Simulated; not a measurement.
# O6Cl2CoOsSr4, a composed functional: a self-consistent calculation at fixed positions

Program: an electronic-structure code (development build), plane waves with its own PAW datasets. The cell is a crystal's, with a point defect. It was generated, and needn't be a real material.

## Input

Lengths are in Å, energies in eV and positions fractional. Keys for the starting density, mixing and convergence are left out.

```yaml
crystal:
  lattice:
    - [3.908931, -0.064228, 0.024587]
    - [-0.064228, 3.77574, 0.037022]
    - [0.090025, 0.135553, 13.767306]
  atoms:
    - { symbol: O, position: [0.259781, 0.757124, 0.222509] }
    - { symbol: O, position: [0.740469, 0.252911, 0.225374] }
    - { symbol: O, position: [0.724132, 0.242217, 0.776494] }
    - { symbol: O, position: [0.238259, 0.757185, 0.778733] }
    - { symbol: Cl, position: [0.24393, 0.254415, 0.419011] }
    - { symbol: Cl, position: [0.75647, 0.783426, 0.578623] }
    - { symbol: Co, position: [0.246468, 0.277215, 0.205335] }
    - { symbol: Os, position: [0.740297, 0.760132, 0.795298] }
    - { symbol: Sr, position: [0.755795, 0.7505, 0.098722] }
    - { symbol: Sr, position: [0.277194, 0.222016, 0.89309] }
    - { symbol: O, position: [0.255336, 0.226195, 0.072666] }
    - { symbol: O, position: [0.758388, 0.77582, 0.924132] }
    - { symbol: Sr, position: [0.743253, 0.713726, 0.346169] }
    - { symbol: Sr, position: [0.218919, 0.224281, 0.657699] }
kpoints:
  mp_grid: { grid: [5, 5, 2], shift: [0.5, 0.5, 0.5] }
magnetization:
  spin_polarized: false
scf:
  occupations: { method: gaussian, width: 0.015 }
  lower_state_search: "off"
hamiltonian:
  pseudopotentials: { kind: paw }
  xc: { exchange: rpw86, correlation: lyp }
total_charge: 2
basis:
  ecutwfc: 420
```

## Result

- Free energy: -36593.5053 eV per cell, -2613.8218 eV per atom (its zero depends on the PAW datasets)
- Energy extrapolated to zero smearing: -36593.5042 eV per cell
- Valence electrons: 121
- k-points at the start of the run: 25
- Spin: not polarised

Electrons near each atom are the smooth valence density's integral over a sphere (radii in Å: O 0.95, Cl 1.28, Co 1.39, Os 1.40, Sr 1.40). The spheres may overlap, only waves up to 11 Å⁻¹ are summed, and the values aren't ionic charges.

| Atom | Electrons |
|---|---|
| O 1 | 5.66 |
| O 2 | 5.66 |
| O 3 | 5.92 |
| O 4 | 5.87 |
| Cl 5 | 6.25 |
| Cl 6 | 6.23 |
| Co 7 | 17.37 |
| Os 8 | 15.89 |
| Sr 9 | 8.10 |
| Sr 10 | 8.23 |
| O 11 | 5.59 |
| O 12 | 5.80 |
| Sr 13 | 8.09 |
| Sr 14 | 8.12 |

Long-wave Fourier components of the smooth valence density, as its integral over the cell times exp(-iG·r), in electrons:

| h k l | d, Å | Re | Im |
|---|---|---|---|
| 0 0 1 | 13.764 | 16.2 | -0.78 |
| 0 0 2 | 6.882 | -34.8 | -0.06 |
| 0 0 3 | 4.588 | -20.7 | 0.94 |
| 1 0 0 | 3.907 | -0.86 | -2.70 |
| 0 1 0 | 3.774 | 2.04 | -2.81 |
| 1 0 1 | 3.772 | -17.1 | -1.08 |
| 1 0 -1 | 3.745 | 13.9 | -0.81 |
| 0 1 1 | 3.658 | -14.0 | 5.80 |
| 0 1 -1 | 3.621 | 16.7 | -6.55 |
| 0 0 4 | 3.441 | 1.75 | 1.57 |
| 1 0 2 | 3.417 | -11.7 | 0.90 |
| 1 0 -2 | 3.378 | 13.6 | 5.63 |
| 0 1 2 | 3.337 | -10.0 | 3.21 |
| 0 1 -2 | 3.281 | 14.7 | 3.45 |

This state isn't known to be the ground state.
